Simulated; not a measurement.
# O4Si8N7, PBE: a self-consistent calculation at fixed positions

Program: an electronic-structure code (development build), plane waves with its own PAW datasets. The cell is a crystal's, with a point defect. It was generated, and needn't be a real material.

## Input

Lengths are in Å, energies in eV and positions fractional. Keys for the starting density, mixing and convergence are left out.

```yaml
crystal:
  lattice:
    - [4.541359, 2.767485, -0.027513]
    - [4.51747, -2.680034, -4.869652]
    - [-4.482347, 2.720414, -4.860264]
  atoms:
    - { symbol: O, position: [0.229174, 0.290117, 0.463472] }
    - { symbol: O, position: [0.214354, 0.777456, 0.993382] }
    - { symbol: O, position: [0.763392, 0.23271, 0.019223] }
    - { symbol: O, position: [0.776507, 0.720735, 0.561498] }
    - { symbol: Si, position: [0.372672, 0.371982, 0.347155] }
    - { symbol: Si, position: [0.311112, 0.89168, 0.823304] }
    - { symbol: Si, position: [0.645877, 0.106232, 0.101924] }
    - { symbol: Si, position: [0.6848, 0.563956, 0.626009] }
    - { symbol: Si, position: [0.986199, 0.691712, 0.013552] }
    - { symbol: Si, position: [0.018541, 0.175538, 0.539806] }
    - { symbol: Si, position: [0.00384, 0.783493, 0.445392] }
    - { symbol: Si, position: [0.028999, 0.286505, 0.938138] }
    - { symbol: "N", position: [0.317249, 0.218014, 0.133699] }
    - { symbol: "N", position: [0.63989, 0.403192, 0.449196] }
    - { symbol: "N", position: [0.636656, 0.889105, 0.97854] }
    - { symbol: "N", position: [0.908747, 0.019029, 0.359603] }
    - { symbol: "N", position: [0.869904, 0.487955, 0.824859] }
    - { symbol: "N", position: [0.082829, 0.599489, 0.253854] }
    - { symbol: "N", position: [0.123843, 0.102093, 0.764156] }
kpoints:
  mp_grid: { grid: [4, 3, 3], shift: [0.5, 0.5, 0.0] }
magnetization:
  spin_polarized: false
scf:
  occupations: { method: fermi_dirac }
  lower_state_search: "off"
hamiltonian:
  pseudopotentials: { kind: paw }
  xc: pbe
basis:
  ecutwfc: 420
```

## Result

- Free energy: -10050.6496 eV per cell, -528.9816 eV per atom (its zero depends on the PAW datasets)
- Energy extrapolated to zero smearing: -10050.5916 eV per cell
- Valence electrons: 91
- k-points at the start of the run: 18
- Spin: not polarised

Electrons near each atom are the smooth valence density's integral over a sphere (radii in Å: O 0.95, Si 1.40, N 1.02). The spheres may overlap, only waves up to 11 Å⁻¹ are summed, and the values aren't ionic charges.

| Atom | Electrons |
|---|---|
| O 1 | 5.91 |
| O 2 | 5.87 |
| O 3 | 5.94 |
| O 4 | 5.91 |
| Si 5 | 7.10 |
| Si 6 | 5.70 |
| Si 7 | 6.29 |
| Si 8 | 7.17 |
| Si 9 | 5.39 |
| Si 10 | 5.33 |
| Si 11 | 4.40 |
| Si 12 | 6.14 |
| N 13 | 5.35 |
| N 14 | 5.49 |
| N 15 | 5.27 |
| N 16 | 5.26 |
| N 17 | 5.63 |
| N 18 | 5.19 |
| N 19 | 5.64 |

Long-wave Fourier components of the smooth valence density, as its integral over the cell times exp(-iG·r), in electrons:

| h k l | d, Å | Re | Im |
|---|---|---|---|
| 0 0 1 | 6.732 | 3.15 | -2.28 |
| 0 1 0 | 6.710 | -0.21 | -5.84 |
| 0 1 1 | 4.865 | 3.37 | 2.98 |
| 1 0 0 | 4.710 | 13.3 | 2.67 |
| 1 1 0 | 4.683 | -4.14 | -0.34 |
| 0 1 -1 | 4.647 | 13.7 | 1.02 |
| 1 0 -1 | 4.642 | 2.51 | -4.45 |
| 1 1 -1 | 4.520 | -17.7 | 2.70 |
| 1 1 1 | 3.402 | 20.8 | -2.48 |
| 1 0 1 | 3.373 | -5.85 | -0.35 |
| 0 0 2 | 3.366 | 16.1 | 5.57 |
| 1 -1 -1 | 3.366 | -24.9 | 1.94 |
| 0 2 0 | 3.355 | -12.1 | -0.94 |
| 1 -1 0 | 3.352 | 3.58 | -5.47 |

This state isn't known to be the ground state.
